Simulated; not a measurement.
# LaO6Ba2Ru, r2SCAN: a self-consistent calculation at fixed positions

Program: an electronic-structure code (development build), plane waves with its own PAW datasets. The cell is strained, with displaced atoms. It was generated, and needn't be a real material.

## Input

Lengths are in Å, energies in eV and positions fractional. Keys for the starting density, mixing and convergence are left out.

```yaml
crystal:
  lattice:
    - [2.925763, 3.00691, 4.189385]
    - [2.961422, -3.036393, 4.202267]
    - [6.006487, -0.032346, -0.049593]
  atoms:
    - { symbol: La, position: [0.513396, 0.471928, 0.002268] }
    - { symbol: O, position: [0.190664, 0.737665, 0.294289] }
    - { symbol: O, position: [0.76685, 0.28551, 0.706248] }
    - { symbol: O, position: [0.774567, 0.273291, 0.230778] }
    - { symbol: O, position: [0.166955, 0.748766, 0.785713] }
    - { symbol: Ba, position: [0.739196, 0.720428, 0.308541] }
    - { symbol: Ba, position: [0.273749, 0.277608, 0.721907] }
    - { symbol: Ru, position: [0.015485, 0.995882, 0.501873] }
    - { symbol: O, position: [0.24864, 0.176971, 0.272501] }
    - { symbol: O, position: [0.737907, 0.816102, 0.712494] }
kpoints:
  mp_grid: { grid: [4, 4, 4], shift: [0.0, 0.0, 0.0] }
magnetization:
  spin_polarized: true
  magnetic_field: -191.46
scf:
  occupations: { method: fermi_dirac }
hamiltonian:
  pseudopotentials: { kind: paw }
  xc: r2scan
basis:
  ecutwfc: 500
```

## Result

- Free energy: -27504.9748 eV per cell, -2750.4975 eV per atom (its zero depends on the PAW datasets)
- Energy extrapolated to zero smearing: -27504.9726 eV per cell
- Valence electrons: 83
- k-points at the start of the run: 36
- Spin: collinear
- Total spin moment of the cell: about -3.0 μB

Electrons near each atom are the smooth valence density's integral over a sphere (radii in Å: La 1.40, O 0.95, Ba 1.40, Ru 1.40). The spheres may overlap, only waves up to 11 Å⁻¹ are summed, and the values aren't ionic charges. The spin moments are the program's own, from other spheres that don't overlap.

| Atom | Electrons | Spin moment, μB |
|---|---|---|
| La 1 | 8.65 | -0.01 |
| O 2 | 5.67 | -0.10 |
| O 3 | 5.76 | -0.03 |
| O 4 | 5.72 | -0.03 |
| O 5 | 5.71 | -0.18 |
| Ba 6 | 7.40 | -0.01 |
| Ba 7 | 7.36 | -0.01 |
| Ru 8 | 15.86 | -1.35 |
| O 9 | 5.82 | -0.23 |
| O 10 | 5.71 | -0.14 |

Long-wave Fourier components of the smooth valence density, as the integral over the cell of the density times exp(-iG·r), in electrons:

| h k l | d, Å | Re | Im |
|---|---|---|---|
| 0 0 1 | 4.946 | -12.1 | 0.18 |
| 0 1 0 | 4.918 | 5.45 | -0.60 |
| 1 0 0 | 4.909 | 9.88 | 0.58 |
| 1 1 1 | 4.842 | -9.36 | 1.16 |
| 0 1 1 | 4.284 | -17.5 | -2.42 |
| 1 0 1 | 4.236 | -17.8 | -0.54 |
| 1 1 0 | 4.220 | 17.3 | 1.19 |
| 1 0 -1 | 3.029 | -10.8 | -0.09 |
| 1 -1 0 | 3.022 | 10.9 | -6.47 |
| 0 1 -1 | 3.015 | -11.7 | -1.56 |
| 1 1 2 | 3.002 | 10.8 | -1.30 |
| 1 2 1 | 2.985 | -12.5 | 1.21 |
| 2 1 1 | 2.964 | -11.9 | 4.39 |
| 1 -1 -1 | 2.588 | -4.17 | -0.35 |

This state isn't known to be the ground state.
